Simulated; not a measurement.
# LaIn3, PBE: a self-consistent calculation at fixed positions

Program: an electronic-structure code (development build), plane waves with its own PAW datasets. The cell is a known structure type with other elements put in, then strained and with its atoms displaced. It was generated, and needn't be a real material.

## Input

Lengths are in Å, energies in eV and positions fractional. Keys for the starting density, mixing and convergence are left out.

```yaml
crystal:
  lattice:
    - [4.522396, 0.007114, -0.015351]
    - [0.007114, 4.507736, -0.00402]
    - [-0.015351, -0.00402, 4.529475]
  atoms:
    - { symbol: La, position: [0.9913, 0.985404, 0.010526] }
    - { symbol: In, position: [0.001624, 0.497653, 0.505503] }
    - { symbol: In, position: [0.493459, 0.984896, 0.491746] }
    - { symbol: In, position: [0.492341, 0.508232, 0.009955] }
kpoints:
  mp_grid: { grid: [4, 4, 4], shift: [0.5, 0.5, 0.5] }
magnetization:
  spin_polarized: false
scf:
  occupations: { method: fermi_dirac, width: 0.0893 }
  lower_state_search: "off"
hamiltonian:
  pseudopotentials: { kind: paw }
  xc: pbe
basis:
  ecutwfc: 420
```

## Result

- Free energy: -23044.8223 eV per cell, -5761.2056 eV per atom (its zero depends on the PAW datasets)
- Energy extrapolated to zero smearing: -23044.7972 eV per cell
- Valence electrons: 50
- k-points at the start of the run: 32
- Spin: not polarised

Electrons near each atom are the smooth valence density's integral over a sphere (radii in Å: La 1.40, In 1.40). The spheres may overlap, only waves up to 11 Å⁻¹ are summed, and the values aren't ionic charges.

| Atom | Electrons |
|---|---|
| La 1 | 8.43 |
| In 2 | 11.57 |
| In 3 | 11.58 |
| In 4 | 11.58 |

Long-wave Fourier components of the smooth valence density, as its integral over the cell times exp(-iG·r), in electrons:

| h k l | d, Å | Re | Im |
|---|---|---|---|
| 0 0 1 | 4.529 | -3.11 | -1.25 |
| 1 0 0 | 4.522 | -3.08 | -0.61 |
| 0 1 0 | 4.508 | -3.16 | 1.94 |
| 1 0 -1 | 3.211 | -3.57 | -0.63 |
| 0 1 -1 | 3.198 | -3.66 | 0.67 |
| 1 1 0 | 3.198 | -3.57 | -0.50 |
| 0 1 1 | 3.192 | -3.46 | -0.30 |
| 1 0 1 | 3.189 | -3.62 | 1.16 |
| 1 -1 0 | 3.188 | -3.63 | 1.25 |
| 1 1 -1 | 2.620 | 22.7 | 1.82 |
| 1 -1 -1 | 2.611 | 22.6 | 0.52 |
| 1 1 1 | 2.605 | 22.5 | 0.83 |
| 1 -1 1 | 2.602 | 22.6 | -0.45 |
| 0 0 2 | 2.265 | 18.7 | -0.79 |

This state isn't known to be the ground state.
